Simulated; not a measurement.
# S2Ta, r2SCAN: a self-consistent calculation at fixed positions

Program: an electronic-structure code (development build), plane waves with its own PAW datasets. The cell is a crystal's, with a point defect. It was generated, and needn't be a real material.

## Input

Lengths are in Å, energies in eV and positions fractional. Keys for the starting density, mixing and convergence are left out.

```yaml
crystal:
  lattice:
    - [1.654436, 2.968493, -0.01124]
    - [-1.719591, 3.00611, -0.009256]
    - [0.018076, -2.013265, 6.161754]
  atoms:
    - { symbol: S, position: [0.009832, 0.981319, 0.002533] }
    - { symbol: S, position: [0.281448, 0.275639, 0.732003] }
    - { symbol: Ta, position: [0.742686, 0.765478, 0.249082] }
kpoints:
  mp_grid: { grid: [6, 6, 3], shift: [0.5, 0.0, 0.0] }
magnetization:
  spin_polarized: false
scf:
  occupations: { method: cold, width: 0.2486 }
  lower_state_search: "off"
hamiltonian:
  pseudopotentials: { kind: paw }
  xc: r2scan
basis:
  ecutwfc: 500
```

## Result

- Free energy: -11754.0941 eV per cell, -3918.0314 eV per atom (its zero depends on the PAW datasets)
- Energy extrapolated to zero smearing: -11754.0887 eV per cell
- Valence electrons: 25
- k-points at the start of the run: 54
- Spin: not polarised

Electrons near each atom are the smooth valence density's integral over a sphere (radii in Å: S 1.32, Ta 1.40). The spheres may overlap, only waves up to 11 Å⁻¹ are summed, and the values aren't ionic charges.

| Atom | Electrons |
|---|---|
| S 1 | 5.54 |
| S 2 | 5.06 |
| Ta 3 | 10.94 |

Long-wave Fourier components of the smooth valence density, as its integral over the cell times exp(-iG·r), in electrons:

| h k l | d, Å | Re | Im |
|---|---|---|---|
| 0 0 1 | 6.155 | 4.40 | -5.89 |
| 0 0 2 | 3.077 | -6.76 | -1.12 |
| 1 1 -1 | 2.952 | 3.16 | -3.91 |
| 0 1 0 | 2.927 | 2.60 | 4.07 |
| 1 0 0 | 2.873 | 1.55 | 3.57 |
| 1 1 0 | 2.836 | -5.78 | 1.15 |
| 0 1 -1 | 2.825 | -5.82 | 1.65 |
| 1 0 -1 | 2.779 | -5.67 | 0.42 |
| 1 1 -2 | 2.516 | 8.26 | -1.13 |
| 0 1 1 | 2.492 | 8.55 | -0.31 |
| 1 0 1 | 2.457 | 8.23 | 0.03 |
| 0 1 -2 | 2.315 | 1.32 | -2.92 |
| 1 1 1 | 2.314 | 1.22 | 3.18 |
| 1 0 -2 | 2.291 | 1.99 | -3.21 |

This state isn't known to be the ground state.
